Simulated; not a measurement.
# F6ReRb2K, PBE: a self-consistent calculation at fixed positions

Program: an electronic-structure code (development build), plane waves with its own PAW datasets. The cell is a known structure type with other elements put in, then strained and with its atoms displaced. It was generated, and needn't be a real material.

## Input

Lengths are in Å, energies in eV and positions fractional. Keys for the starting density, mixing and convergence are left out.

```yaml
crystal:
  lattice:
    - [-0.054112, 4.58622, 4.467831]
    - [4.355003, 0.113198, 4.300521]
    - [4.497778, 4.561685, -0.029577]
  atoms:
    - { symbol: F, position: [0.781484, 0.245522, 0.210136] }
    - { symbol: F, position: [0.237411, 0.756064, 0.214133] }
    - { symbol: F, position: [0.218319, 0.77978, 0.762342] }
    - { symbol: F, position: [0.774662, 0.224396, 0.758479] }
    - { symbol: F, position: [0.218267, 0.230236, 0.778457] }
    - { symbol: F, position: [0.794989, 0.790264, 0.198329] }
    - { symbol: Re, position: [0.006335, 0.984229, 0.002152] }
    - { symbol: Rb, position: [0.247203, 0.274197, 0.240178] }
    - { symbol: Rb, position: [0.739134, 0.746135, 0.766608] }
    - { symbol: K, position: [0.503893, 0.504125, 0.497793] }
kpoints:
  mp_grid: { grid: [4, 4, 4], shift: [0.5, 0.0, 0.0] }
magnetization:
  spin_polarized: false
scf:
  occupations: { method: fermi_dirac }
  lower_state_search: "off"
hamiltonian:
  pseudopotentials: { kind: paw }
  xc: pbe
basis:
  ecutwfc: 420
```

## Result

- Free energy: -23795.7885 eV per cell, -2379.5788 eV per atom (its zero depends on the PAW datasets)
- Energy extrapolated to zero smearing: -23795.6207 eV per cell
- Valence electrons: 84
- k-points at the start of the run: 32
- Spin: not polarised

Electrons near each atom are the smooth valence density's integral over a sphere (radii in Å: F 0.96, Re 1.40, Rb 1.40, K 1.40). The spheres may overlap, only waves up to 11 Å⁻¹ are summed, and the values aren't ionic charges.

| Atom | Electrons |
|---|---|
| F 1 | 6.71 |
| F 2 | 6.74 |
| F 3 | 6.74 |
| F 4 | 6.70 |
| F 5 | 6.73 |
| F 6 | 6.85 |
| Re 7 | 14.32 |
| Rb 8 | 7.45 |
| Rb 9 | 7.45 |
| K 10 | 7.97 |

Long-wave Fourier components of the smooth valence density, as its integral over the cell times exp(-iG·r), in electrons:

| h k l | d, Å | Re | Im |
|---|---|---|---|
| 1 0 0 | 5.240 | 11.7 | -0.52 |
| 0 0 1 | 5.201 | 13.0 | 0.36 |
| 1 1 1 | 5.152 | 10.4 | 0.87 |
| 0 1 0 | 4.981 | 8.53 | 1.10 |
| 1 0 1 | 4.515 | 18.7 | -0.01 |
| 0 1 1 | 4.449 | 18.6 | 3.79 |
| 1 1 0 | 4.394 | 19.6 | 1.06 |
| 1 1 2 | 3.203 | 12.7 | -3.14 |
| 2 1 1 | 3.200 | 13.1 | -0.21 |
| 1 0 -1 | 3.199 | 13.8 | 0.79 |
| 1 -1 0 | 3.137 | 12.0 | 0.26 |
| 0 1 -1 | 3.100 | 12.3 | 0.17 |
| 1 2 1 | 3.058 | 11.6 | 3.67 |
| 2 1 2 | 2.740 | 0.97 | -0.49 |

This state isn't known to be the ground state.
